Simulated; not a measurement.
# Sr2MoFeO6, PBE with on-site exact exchange: a self-consistent calculation at fixed positions

Program: an electronic-structure code (development build), plane waves with its own PAW datasets. The cell is strained, with displaced atoms. It was generated, and needn't be a real material.

## Input

Lengths are in Å, energies in eV and positions fractional. Keys for the starting density, mixing and convergence are left out.

```yaml
crystal:
  lattice:
    - [0.032803, 5.645085, 0.064416]
    - [5.551492, 0.032803, 0.010328]
    - [2.78482, 2.793242, -3.899065]
  atoms:
    - { symbol: Sr, position: [0.766858, 0.252538, 0.49541], spin: 0.0 }
    - { symbol: Sr, position: [0.237765, 0.767599, 0.491497], spin: 0.0 }
    - { symbol: Mo, position: [0.482757, 0.492611, 0.020785], spin: 2.0 }
    - { symbol: Fe, position: [0.991131, 0.974974, 0.021864], spin: -4.0 }
    - { symbol: O, position: [0.220443, 0.221955, 0.541091], spin: 0.0 }
    - { symbol: O, position: [0.76334, 0.762877, 0.467961], spin: 0.0 }
    - { symbol: O, position: [0.24869, 0.253502, 0.990751], spin: 0.0 }
    - { symbol: O, position: [0.256448, 0.743549, 0.997376], spin: 0.0 }
    - { symbol: O, position: [0.753679, 0.746849, 0.993694], spin: 0.0 }
    - { symbol: O, position: [0.753933, 0.239489, 0.003815], spin: 0.0 }
kpoints:
  mp_grid: { grid: [4, 4, 5], shift: [0.0, 0.0, 0.5] }
magnetization:
  spin_polarized: true
scf:
  occupations: { method: fermi_dirac }
hamiltonian:
  pseudopotentials: { kind: paw }
  xc: pbe
  hubbard:
    projectors: all-electron-ortho-atomic
    sites:
      - { species: Fe, l: d, exx: { coeff: 0.16 } }
      - { species: Mo, l: d, exx: { coeff: 0.17 } }
basis:
  ecutwfc: 420
```

## Result

- Free energy: -19928.2306 eV per cell, -1992.8231 eV per atom (its zero depends on the PAW datasets)
- Energy extrapolated to zero smearing: -19928.1931 eV per cell
- Valence electrons: 86
- k-points at the start of the run: 42
- Spin: collinear
- Total spin moment of the cell: about -4.0 μB

Electrons near each atom are the smooth valence density's integral over a sphere (radii in Å: Sr 1.40, Mo 1.40, Fe 1.40, O 0.95). The spheres may overlap, only waves up to 11 Å⁻¹ are summed, and the values aren't ionic charges. The spin moments are the program's own, from other spheres that don't overlap.

| Atom | Electrons | Spin moment, μB |
|---|---|---|
| Sr 1 | 8.04 | 0.00 |
| Sr 2 | 8.05 | 0.00 |
| Mo 3 | 13.09 | 0.37 |
| Fe 4 | 16.69 | -3.58 |
| O 5 | 5.73 | -0.07 |
| O 6 | 5.76 | -0.14 |
| O 7 | 5.71 | -0.07 |
| O 8 | 5.79 | -0.07 |
| O 9 | 5.73 | -0.07 |
| O 10 | 5.70 | -0.10 |

Long-wave Fourier components of the smooth valence density, as the integral over the cell of the density times exp(-iG·r), in electrons:

| h k l | d, Å | Re | Im |
|---|---|---|---|
| 1 0 0 | 4.637 | 5.87 | -0.25 |
| 0 1 0 | 4.544 | 4.85 | 1.59 |
| 1 0 1 | 4.537 | 3.04 | -0.83 |
| 0 1 1 | 4.529 | 3.51 | 1.06 |
| 1 1 1 | 3.981 | 20.2 | 2.13 |
| 0 0 1 | 3.936 | 20.2 | -2.72 |
| 1 -1 0 | 3.935 | 20.3 | -0.44 |
| 1 1 0 | 2.825 | 17.7 | 2.14 |
| 2 0 1 | 2.822 | 17.6 | 1.38 |
| 1 -1 -1 | 2.802 | 17.6 | 1.78 |
| 0 2 1 | 2.776 | 17.2 | 0.20 |
| 1 1 2 | 2.773 | 17.5 | -2.39 |
| 1 -1 1 | 2.764 | 17.1 | -0.92 |
| 2 1 1 | 2.422 | 3.96 | 0.69 |

This state isn't known to be the ground state.
